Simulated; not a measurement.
# Tb4InPt4Ni2, PBE: a self-consistent calculation at fixed positions

Program: an electronic-structure code (development build), plane waves with its own PAW datasets. The cell is a slab in vacuum. It was generated, and needn't be a real material.

## Input

Lengths are in Å, energies in eV and positions fractional. Keys for the starting density, mixing and convergence are left out.

```yaml
crystal:
  lattice:
    - [6.866819, 0.0, 0.0]
    - [-2.469525, 9.466847, 0.0]
    - [0.0, 0.0, 12.926833]
  atoms:
    - { symbol: Tb, position: [0.460686, 0.397587, 0.176732] }
    - { symbol: Tb, position: [0.651391, 0.90282, 0.060793] }
    - { symbol: Tb, position: [0.9944, 0.464307, 0.128293] }
    - { symbol: Tb, position: [0.094714, 0.822472, 0.111372] }
    - { symbol: In, position: [0.053211, 0.140872, 0.125045] }
    - { symbol: Pt, position: [0.732486, 0.638887, 0.022526] }
    - { symbol: Pt, position: [0.350068, 0.663144, 0.219931] }
    - { symbol: Pt, position: [0.405895, 0.071719, 0.160772] }
    - { symbol: Pt, position: [0.67931, 0.208672, 0.079884] }
    - { symbol: Ni, position: [0.387981, 0.620907, 0.038853] }
    - { symbol: Ni, position: [0.724974, 0.687052, 0.200937] }
kpoints:
  mp_grid: { grid: [3, 2, 1], shift: [0.5, 0.0, 0.0] }
magnetization:
  spin_polarized: false
scf:
  occupations: { method: fermi_dirac }
  lower_state_search: "off"
hamiltonian:
  pseudopotentials: { kind: paw }
  xc: pbe
basis:
  ecutwfc: 420
```

## Result

- Free energy: -107121.0018 eV per cell, -9738.2729 eV per atom (its zero depends on the PAW datasets)
- Energy extrapolated to zero smearing: -107119.1668 eV per cell
- Valence electrons: 197
- k-points at the start of the run: 4
- Spin: not polarised

Electrons near each atom are the smooth valence density's integral over a sphere (radii in Å: Tb 1.40, In 1.40, Pt 1.40, Ni 1.38). The spheres may overlap, only waves up to 11 Å⁻¹ are summed, and the values aren't ionic charges.

| Atom | Electrons |
|---|---|
| Tb 1 | 16.85 |
| Tb 2 | 16.89 |
| Tb 3 | 16.86 |
| Tb 4 | 16.90 |
| In 5 | 11.48 |
| Pt 6 | 17.03 |
| Pt 7 | 16.94 |
| Pt 8 | 17.17 |
| Pt 9 | 17.16 |
| Ni 10 | 17.64 |
| Ni 11 | 17.56 |

Long-wave Fourier components of the smooth valence density, as its integral over the cell times exp(-iG·r), in electrons:

| h k l | d, Å | Re | Im |
|---|---|---|---|
| 0 0 1 | 12.927 | 128 | -121 |
| 0 1 0 | 9.467 | -21.0 | 34.1 |
| 0 1 1 | 7.638 | 6.83 | 34.3 |
| 0 1 -1 | 7.638 | -23.5 | 7.39 |
| 1 0 0 | 6.644 | -31.7 | 11.3 |
| 0 0 2 | 6.463 | 7.36 | -125 |
| 1 -1 0 | 6.228 | 7.55 | 4.61 |
| 1 0 1 | 5.910 | -20.8 | 35.8 |
| 1 0 -1 | 5.910 | -11.8 | -2.23 |
| 1 -1 1 | 5.611 | -1.94 | 0.72 |
| 1 -1 -1 | 5.611 | 4.25 | 9.83 |
| 0 1 2 | 5.338 | 12.0 | 8.45 |
| 0 1 -2 | 5.338 | 2.80 | 4.37 |
| 1 1 0 | 4.889 | 0.77 | -2.75 |

This state isn't known to be the ground state.
